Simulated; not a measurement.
# Dy2Ge2Ti2, r2SCAN: a self-consistent calculation at fixed positions

Program: an electronic-structure code (development build), plane waves with its own PAW datasets. The cell is a known structure type with other elements put in, at an estimated volume. It was generated, and needn't be a real material.

## Input

Lengths are in Å, energies in eV and positions fractional. Keys for the starting density, mixing and convergence are left out.

```yaml
crystal:
  lattice:
    - [4.063684, 0.0, 0.0]
    - [0.0, 4.063684, 0.0]
    - [0.0, 0.0, 7.658991]
  atoms:
    - { symbol: Dy, position: [0.25, 0.25, 0.6553] }
    - { symbol: Dy, position: [0.75, 0.75, 0.3447] }
    - { symbol: Ge, position: [0.25, 0.25, 0.2493] }
    - { symbol: Ge, position: [0.75, 0.75, 0.7507] }
    - { symbol: Ti, position: [0.75, 0.25, 0.0] }
    - { symbol: Ti, position: [0.25, 0.75, 0.0] }
kpoints:
  mp_grid: { grid: [5, 5, 3], shift: [0.5, 0.5, 0.5] }
magnetization:
  spin_polarized: false
scf:
  occupations: { method: fermi_dirac }
  lower_state_search: standard
hamiltonian:
  pseudopotentials: { kind: paw }
  xc: r2scan
basis:
  ecutwfc: 500
```

## Result

- Free energy: -34845.7206 eV per cell, -5807.6201 eV per atom (its zero depends on the PAW datasets)
- Energy extrapolated to zero smearing: -34845.3698 eV per cell
- Valence electrons: 92
- k-points at the start of the run: 38 (the crystal's symmetry wasn't imposed)
- Spin: not polarised

Electrons near each atom are the smooth valence density's integral over a sphere (radii in Å: Dy 1.40, Ge 1.40, Ti 1.40). The spheres may overlap, only waves up to 11 Å⁻¹ are summed, and the values aren't ionic charges.

| Atom | Electrons |
|---|---|
| Dy 1 | 17.85 |
| Dy 2 | 17.85 |
| Ge 3 | 13.19 |
| Ge 4 | 13.19 |
| Ti 5 | 10.78 |
| Ti 6 | 10.78 |

Long-wave Fourier components of the smooth valence density, as its integral over the cell times exp(-iG·r), in electrons:

| h k l | d, Å | Re | Im |
|---|---|---|---|
| 0 0 1 | 7.659 | 1.60 | 0.00 |
| 0 0 2 | 3.829 | -15.9 | 0.00 |
| 0 1 1 | 3.590 | 2.03 | 0.00 |
| 0 1 -1 | 3.590 | -2.03 | 0.00 |
| 1 0 1 | 3.590 | 2.03 | -0.01 |
| 1 0 -1 | 3.590 | -2.03 | 0.01 |
| 1 1 0 | 2.873 | -29.6 | 0.01 |
| 1 -1 0 | 2.873 | 29.6 | -0.01 |
| 0 1 2 | 2.787 | -22.2 | 0.00 |
| 0 1 -2 | 2.787 | 22.2 | 0.00 |
| 1 0 2 | 2.787 | -22.2 | 0.01 |
| 1 0 -2 | 2.787 | 22.2 | -0.01 |
| 1 1 1 | 2.690 | 26.1 | 0.00 |
| 1 1 -1 | 2.690 | 26.1 | 0.00 |

This state isn't known to be the ground state.
